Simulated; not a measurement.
# CeZnP, PBE with spin-orbit coupling: a self-consistent calculation at fixed positions

Program: an electronic-structure code (development build), plane waves with its own PAW datasets. The cell is a known structure type with other elements put in, then strained and with its atoms displaced. It was generated, and needn't be a real material.

## Input

Lengths are in Å, energies in eV and positions fractional. Keys for the starting density, mixing and convergence are left out.

```yaml
crystal:
  lattice:
    - [-0.003382, 3.362444, 3.324945]
    - [3.327996, 0.038351, 3.283211]
    - [3.420237, 3.41295, -0.053889]
  atoms:
    - { symbol: Ce, position: [0.740346, 0.760494, 0.755852], spin: 1, spin_axis: [0.70782, 0.70631, -0.01115] }
    - { symbol: Zn, position: [0.245378, 0.257919, 0.23496] }
    - { symbol: P, position: [0.978863, 0.990184, 0.003798] }
kpoints:
  mp_grid: { grid: [5, 5, 5], shift: [0.5, 0.5, 0.0] }
magnetization:
  noncollinear: true
  spin_orbit: true
scf:
  occupations: { method: fermi_dirac }
hamiltonian:
  pseudopotentials: { kind: paw_fr }
  xc: pbe
basis:
  ecutwfc: 420
```

## Result

- Free energy: -10657.7199 eV per cell, -3552.5733 eV per atom (its zero depends on the PAW datasets)
- Energy extrapolated to zero smearing: -10657.6069 eV per cell
- Valence electrons: 29
- k-points at the start of the run: 125
- Spin: spinor wavefunctions
- Total spin moment of the cell: about (0.5, 0.5, 0.6) μB

Electrons near each atom are the smooth valence density's integral over a sphere (radii in Å: Ce 1.40, Zn 1.40, P 1.39). The spheres may overlap, only waves up to 11 Å⁻¹ are summed, and the values aren't ionic charges. The spin moments are the program's own, under a smooth weight round each atom that overlaps its neighbours', so an atom can show some of a neighbour's spin and they needn't add up to the total.

| Atom | Electrons | Spin moment (x, y, z), μB |
|---|---|---|
| Ce 1 | 9.32 | 0.33, 0.36, 0.39 |
| Zn 2 | 11.05 | 0.01, 0.01, 0.01 |
| P 3 | 4.46 | 0.02, 0.02, 0.02 |

Long-wave Fourier components of the smooth valence density, as its integral over the cell times exp(-iG·r), in electrons:

| h k l | d, Å | Re | Im |
|---|---|---|---|
| 0 0 1 | 3.953 | 3.99 | -2.96 |
| 1 0 0 | 3.876 | 2.63 | -2.65 |
| 1 1 1 | 3.869 | 1.73 | 3.50 |
| 0 1 0 | 3.812 | 2.67 | -2.89 |
| 0 1 1 | 3.374 | -12.1 | 0.25 |
| 1 0 1 | 3.368 | -12.0 | -0.96 |
| 1 1 0 | 3.330 | -12.0 | 0.65 |
| 1 1 2 | 2.415 | 11.1 | 1.14 |
| 1 0 -1 | 2.405 | 11.1 | -0.05 |
| 0 1 -1 | 2.372 | 10.9 | -1.06 |
| 2 1 1 | 2.364 | 10.8 | 1.05 |
| 1 -1 0 | 2.353 | 10.8 | 0.98 |
| 1 2 1 | 2.337 | 10.6 | 0.07 |
| 0 1 2 | 2.063 | -0.85 | 4.74 |

This state isn't known to be the ground state. An open f shell has many self-consistent states, and a run often ends in a higher one.
